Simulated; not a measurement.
# Ag6Te4Cs2, PBE: a self-consistent calculation at fixed positions

Program: an electronic-structure code (development build), plane waves with its own PAW datasets. The cell is a known structure type with other elements put in, then strained and with its atoms displaced. It was generated, and needn't be a real material.

## Input

Lengths are in Å, energies in eV and positions fractional. Keys for the starting density, mixing and convergence are left out.

```yaml
crystal:
  lattice:
    - [-0.149946, 4.658362, -0.103581]
    - [8.992404, -2.6141, -0.055949]
    - [3.749567, 0.07272, -8.060266]
  atoms:
    - { symbol: Ag, position: [0.753564, 0.388992, 0.521615] }
    - { symbol: Ag, position: [0.307409, 0.630485, 0.429413] }
    - { symbol: Te, position: [0.544483, 0.020285, 0.785727] }
    - { symbol: Te, position: [0.455487, 0.985451, 0.209189] }
    - { symbol: Te, position: [0.162101, 0.409377, 0.311038] }
    - { symbol: Te, position: [0.827371, 0.59907, 0.697804] }
    - { symbol: Ag, position: [0.104556, 0.111327, 0.580038] }
    - { symbol: Ag, position: [0.944373, 0.85273, 0.448044] }
    - { symbol: Cs, position: [0.15939, 0.276626, 0.930647] }
    - { symbol: Cs, position: [0.780283, 0.73149, 0.01395] }
    - { symbol: Ag, position: [0.618679, 0.214695, 0.366476] }
    - { symbol: Ag, position: [0.447937, 0.853672, 0.591346] }
kpoints:
  mp_grid: { grid: [4, 3, 3], shift: [0.5, 0.5, 0.5] }
magnetization:
  spin_polarized: false
scf:
  occupations: { method: fermi_dirac }
  lower_state_search: "off"
hamiltonian:
  pseudopotentials: { kind: paw }
  xc: pbe
basis:
  ecutwfc: 420
```

## Result

- Free energy: -84806.8174 eV per cell, -7067.2348 eV per atom (its zero depends on the PAW datasets)
- Energy extrapolated to zero smearing: -84806.8170 eV per cell
- Valence electrons: 196
- k-points at the start of the run: 18
- Spin: not polarised

Electrons near each atom are the smooth valence density's integral over a sphere (radii in Å: Ag 1.40, Te 1.40, Cs 1.40). The spheres may overlap, only waves up to 11 Å⁻¹ are summed, and the values aren't ionic charges.

| Atom | Electrons |
|---|---|
| Ag 1 | 18.20 |
| Ag 2 | 18.09 |
| Te 3 | 14.19 |
| Te 4 | 14.13 |
| Te 5 | 14.33 |
| Te 6 | 14.26 |
| Ag 7 | 18.08 |
| Ag 8 | 18.29 |
| Cs 9 | 6.72 |
| Cs 10 | 6.73 |
| Ag 11 | 18.24 |
| Ag 12 | 18.13 |

Long-wave Fourier components of the smooth valence density, as its integral over the cell times exp(-iG·r), in electrons:

| h k l | d, Å | Re | Im |
|---|---|---|---|
| 0 1 0 | 8.022 | 16.1 | 1.32 |
| 0 0 1 | 8.008 | -82.0 | -3.01 |
| 0 1 1 | 7.534 | -7.75 | 5.87 |
| 0 1 -1 | 4.732 | 14.4 | -11.3 |
| 1 -1 0 | 4.560 | -27.9 | -4.10 |
| 0 2 1 | 4.440 | 21.8 | -1.27 |
| 0 1 2 | 4.433 | 5.56 | -6.91 |
| 1 0 0 | 4.374 | -12.0 | 3.50 |
| 1 0 1 | 4.131 | -21.3 | 4.00 |
| 1 -1 -1 | 4.101 | 1.15 | -3.88 |
| 0 2 0 | 4.011 | 4.90 | 6.55 |
| 0 0 2 | 4.004 | 17.5 | 8.28 |
| 1 -1 1 | 3.837 | 20.2 | 14.4 |
| 0 2 2 | 3.767 | -31.7 | -1.30 |

This state isn't known to be the ground state.
